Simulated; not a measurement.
# TmS4RbSn, r2SCAN: a self-consistent calculation at fixed positions

Program: an electronic-structure code (development build), plane waves with its own PAW datasets. The cell is a stack of two films. It was generated, and needn't be a real material.

## Input

Lengths are in Å, energies in eV and positions fractional. Keys for the starting density, mixing and convergence are left out.

```yaml
crystal:
  lattice:
    - [6.6233, -0.214097, 0.067008]
    - [0.606548, -3.805577, 0.044438]
    - [0.068066, -0.073224, 7.063625]
  atoms:
    - { symbol: Tm, position: [0.609225, 0.52341, 0.511403] }
    - { symbol: S, position: [0.777098, 0.939244, 0.36219] }
    - { symbol: S, position: [0.470467, 0.612821, 0.056391] }
    - { symbol: Rb, position: [0.112925, 0.213744, 0.23341] }
    - { symbol: S, position: [0.286568, 0.294882, 0.610864] }
    - { symbol: S, position: [0.763418, 0.311352, 0.94569] }
    - { symbol: Sn, position: [0.993444, 0.837075, 0.79872] }
kpoints:
  mp_grid: { grid: [3, 5, 3], shift: [0.0, 0.0, 0.5] }
magnetization:
  spin_polarized: true
scf:
  occupations: { method: fermi_dirac }
hamiltonian:
  pseudopotentials: { kind: paw }
  xc: r2scan
basis:
  ecutwfc: 500
```

## Result

- Free energy: -25867.4687 eV per cell, -3695.3527 eV per atom (its zero depends on the PAW datasets)
- Energy extrapolated to zero smearing: -25867.4331 eV per cell
- Valence electrons: 70
- k-points at the start of the run: 23
- Spin: collinear
- Total spin moment of the cell: about 1.9 μB

Electrons near each atom are the smooth valence density's integral over a sphere (radii in Å: Tm 1.40, S 1.32, Rb 1.40, Sn 1.40). The spheres may overlap, only waves up to 11 Å⁻¹ are summed, and the values aren't ionic charges. The spin moments are the program's own, from other spheres that don't overlap.

| Atom | Electrons | Spin moment, μB |
|---|---|---|
| Tm 1 | 20.89 | 1.76 |
| S 2 | 5.54 | 0.02 |
| S 3 | 5.19 | 0.03 |
| Rb 4 | 7.56 | 0.00 |
| S 5 | 5.31 | 0.04 |
| S 6 | 5.38 | 0.00 |
| Sn 7 | 12.06 | 0.00 |

Long-wave Fourier components of the smooth valence density, as its integral over the cell times exp(-iG·r), in electrons:

| h k l | d, Å | Re | Im |
|---|---|---|---|
| 0 0 1 | 7.061 | -14.1 | 5.00 |
| 1 0 0 | 6.506 | -3.29 | 12.8 |
| 1 0 1 | 4.824 | 14.2 | -3.74 |
| 1 0 -1 | 4.747 | 15.9 | -13.4 |
| 0 1 0 | 3.783 | -12.7 | 2.26 |
| 1 1 0 | 3.578 | 15.6 | -7.04 |
| 0 0 2 | 3.531 | 9.67 | 1.89 |
| 0 1 1 | 3.363 | 5.94 | -0.11 |
| 0 1 -1 | 3.308 | 20.8 | 0.30 |
| 2 0 0 | 3.253 | 6.76 | -15.7 |
| 1 1 1 | 3.227 | -11.8 | 13.9 |
| 1 1 -1 | 3.156 | 6.09 | 2.46 |
| 1 0 2 | 3.124 | -31.4 | 22.4 |
| 1 0 -2 | 3.083 | -17.2 | 4.36 |

This state isn't known to be the ground state. An open f shell has many self-consistent states, and a run often ends in a higher one.
